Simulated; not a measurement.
# In2Hg2, a composed functional: a self-consistent calculation at fixed positions

Program: an electronic-structure code (development build), plane waves with its own PAW datasets. The cell is a crystal's, with a point defect. It was generated, and needn't be a real material.

## Input

Lengths are in Å, energies in eV and positions fractional. Keys for the starting density, mixing and convergence are left out.

```yaml
crystal:
  lattice:
    - [5.522523, 3.19235, 0.046106]
    - [-1.872982, 3.24802, 0.076821]
    - [-0.002559, -2.059219, 4.417641]
  atoms:
    - { symbol: In, position: [0.2731, 0.687119, 0.481182] }
    - { symbol: Hg, position: [0.731991, 0.194562, 0.408171] }
    - { symbol: In, position: [0.045366, 0.95277, 0.018866] }
    - { symbol: Hg, position: [0.484346, 0.399531, 0.962966] }
kpoints:
  mp_grid: { grid: [3, 5, 4], shift: [0.0, 0.5, 0.5] }
magnetization:
  spin_polarized: false
scf:
  occupations: { method: fermi_dirac }
  lower_state_search: "off"
hamiltonian:
  pseudopotentials: { kind: paw }
  xc: { exchange: b88, correlation: none }
basis:
  ecutwfc: 420
```

## Result

- Free energy: -38533.9863 eV per cell, -9633.4966 eV per atom (its zero depends on the PAW datasets)
- Energy extrapolated to zero smearing: -38533.9555 eV per cell
- Valence electrons: 66
- k-points at the start of the run: 30
- Spin: not polarised

Electrons near each atom are the smooth valence density's integral over a sphere (radii in Å: In 1.40, Hg 1.40). The spheres may overlap, only waves up to 11 Å⁻¹ are summed, and the values aren't ionic charges.

| Atom | Electrons |
|---|---|
| In 1 | 11.47 |
| Hg 2 | 18.57 |
| In 3 | 11.42 |
| Hg 4 | 18.63 |

Long-wave Fourier components of the smooth valence density, as its integral over the cell times exp(-iG·r), in electrons:

| h k l | d, Å | Re | Im |
|---|---|---|---|
| 1 0 0 | 6.225 | -10.5 | 1.69 |
| 0 0 1 | 4.460 | 2.13 | -7.32 |
| 1 0 -1 | 4.071 | -10.3 | -4.12 |
| 0 1 0 | 3.507 | -1.66 | -11.1 |
| 0 1 -1 | 3.405 | 0.35 | 3.40 |
| 1 0 1 | 3.300 | 3.53 | -9.84 |
| 1 -1 0 | 3.160 | -1.63 | -3.85 |
| 2 0 0 | 3.112 | -0.86 | -2.34 |
| 1 1 -1 | 3.111 | -1.48 | 7.61 |
| 1 1 0 | 2.960 | 34.9 | 15.7 |
| 1 -1 1 | 2.877 | 35.0 | -7.14 |
| 2 0 -1 | 2.863 | 36.4 | -10.6 |
| 2 -1 0 | 2.421 | -2.62 | -5.68 |
| 2 1 -1 | 2.411 | -2.28 | -10.5 |

This state isn't known to be the ground state.
